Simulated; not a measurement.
# Ge2Zr2Se2, PBE: a self-consistent calculation at fixed positions

Program: an electronic-structure code (development build), plane waves with its own PAW datasets. The cell is strained, with displaced atoms. It was generated, and needn't be a real material.

## Input

Lengths are in Å, energies in eV and positions fractional. Keys for the starting density, mixing and convergence are left out.

```yaml
crystal:
  lattice:
    - [3.75519, -0.022972, 0.027162]
    - [-0.022972, 3.8013, 0.004902]
    - [0.060654, 0.010947, 8.519105]
  atoms:
    - { symbol: Ge, position: [0.019951, 0.013243, 0.009363] }
    - { symbol: Ge, position: [0.456892, 0.503609, 0.00707] }
    - { symbol: Zr, position: [0.028727, 0.526266, 0.281946] }
    - { symbol: Zr, position: [0.499811, 0.976661, 0.723171] }
    - { symbol: Se, position: [0.006896, 0.487078, 0.60973] }
    - { symbol: Se, position: [0.465541, 0.989055, 0.389507] }
kpoints:
  mp_grid: { grid: [5, 5, 2], shift: [0.5, 0.0, 0.0] }
magnetization:
  spin_polarized: false
scf:
  occupations: { method: fermi_dirac }
  lower_state_search: "off"
hamiltonian:
  pseudopotentials: { kind: paw }
  xc: pbe
basis:
  ecutwfc: 420
```

## Result

- Free energy: -27901.3341 eV per cell, -4650.2223 eV per atom (its zero depends on the PAW datasets)
- Energy extrapolated to zero smearing: -27901.3126 eV per cell
- Valence electrons: 84
- k-points at the start of the run: 26
- Spin: not polarised

Electrons near each atom are the smooth valence density's integral over a sphere (radii in Å: Ge 1.40, Zr 1.40, Se 1.40). The spheres may overlap, only waves up to 11 Å⁻¹ are summed, and the values aren't ionic charges.

| Atom | Electrons |
|---|---|
| Ge 1 | 13.04 |
| Ge 2 | 13.05 |
| Zr 3 | 10.00 |
| Zr 4 | 9.90 |
| Se 5 | 15.18 |
| Se 6 | 15.22 |

Long-wave Fourier components of the smooth valence density, as its integral over the cell times exp(-iG·r), in electrons:

| h k l | d, Å | Re | Im |
|---|---|---|---|
| 0 0 1 | 8.518 | -0.81 | -1.37 |
| 0 0 2 | 4.259 | 12.4 | -1.83 |
| 0 1 0 | 3.801 | -0.02 | 1.53 |
| 1 0 0 | 3.755 | 0.48 | -8.81 |
| 0 1 1 | 3.475 | 1.42 | -2.86 |
| 0 1 -1 | 3.468 | -1.03 | 1.06 |
| 1 0 1 | 3.454 | -2.87 | 0.00 |
| 1 0 -1 | 3.418 | 2.57 | -3.02 |
| 0 1 2 | 2.840 | -2.00 | 14.2 |
| 0 0 3 | 2.840 | 34.2 | -3.06 |
| 1 0 2 | 2.837 | 2.39 | -20.0 |
| 0 1 -2 | 2.832 | 1.45 | -18.6 |
| 1 0 -2 | 2.797 | -1.22 | 13.4 |
| 1 -1 0 | 2.688 | -12.5 | 2.84 |

This state isn't known to be the ground state.
